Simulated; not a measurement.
# CuZr2Sb3, PBE: a self-consistent calculation at fixed positions

Program: an electronic-structure code (development build), plane waves with its own PAW datasets. The cell matches entry 1526689 of the Crystallography Open Database, at 1.004 times its volume per atom.

## Input

Lengths are in Å, energies in eV and positions fractional. Keys for the starting density, mixing and convergence are left out.

```yaml
crystal:
  lattice:
    - [3.946309, 0.0, 0.0]
    - [0.0, 3.946309, 0.0]
    - [0.0, 0.0, 8.710141]
  atoms:
    - { symbol: Cu, position: [0.0, 0.0, 0.0] }
    - { symbol: Zr, position: [0.0, 0.5, 0.7365] }
    - { symbol: Zr, position: [0.5, 0.0, 0.2635] }
    - { symbol: Sb, position: [0.5, 0.5, 0.0] }
    - { symbol: Sb, position: [0.0, 0.5, 0.3835] }
    - { symbol: Sb, position: [0.5, 0.0, 0.6165] }
kpoints:
  mp_grid: { grid: [5, 5, 2], shift: [0.5, 0.5, 0.0] }
magnetization:
  spin_polarized: false
scf:
  occupations: { method: fermi_dirac }
  lower_state_search: "off"
hamiltonian:
  pseudopotentials: { kind: paw }
  xc: pbe
basis:
  ecutwfc: 420
```

## Result

- Free energy: -34449.1527 eV per cell, -5741.5254 eV per atom (its zero depends on the PAW datasets)
- Energy extrapolated to zero smearing: -34449.0905 eV per cell
- Valence electrons: 88
- k-points at the start of the run: 12
- Spin: not polarised

Electrons near each atom are the smooth valence density's integral over a sphere (radii in Å: Cu 1.40, Zr 1.40, Sb 1.40). The spheres may overlap, only waves up to 11 Å⁻¹ are summed, and the values aren't ionic charges.

| Atom | Electrons |
|---|---|
| Cu 1 | 18.45 |
| Zr 2 | 9.98 |
| Zr 3 | 9.98 |
| Sb 4 | 13.19 |
| Sb 5 | 13.21 |
| Sb 6 | 13.21 |

Long-wave Fourier components of the smooth valence density, as its integral over the cell times exp(-iG·r), in electrons:

| h k l | d, Å | Re | Im |
|---|---|---|---|
| 0 0 1 | 8.710 | 9.68 | 0.00 |
| 0 0 2 | 4.355 | 14.0 | 0.00 |
| 0 1 0 | 3.946 | 5.31 | 0.00 |
| 1 0 0 | 3.946 | 5.31 | 0.00 |
| 0 1 1 | 3.595 | 5.47 | -0.50 |
| 0 1 -1 | 3.595 | 5.47 | 0.50 |
| 1 0 1 | 3.595 | 5.47 | 0.50 |
| 1 0 -1 | 3.595 | 5.47 | -0.50 |
| 0 1 2 | 2.924 | 5.72 | -15.3 |
| 0 1 -2 | 2.924 | 5.72 | 15.3 |
| 1 0 2 | 2.924 | 5.72 | 15.3 |
| 1 0 -2 | 2.924 | 5.72 | -15.3 |
| 0 0 3 | 2.903 | 36.0 | 0.00 |
| 1 1 0 | 2.791 | -4.96 | 0.00 |

This state isn't known to be the ground state.
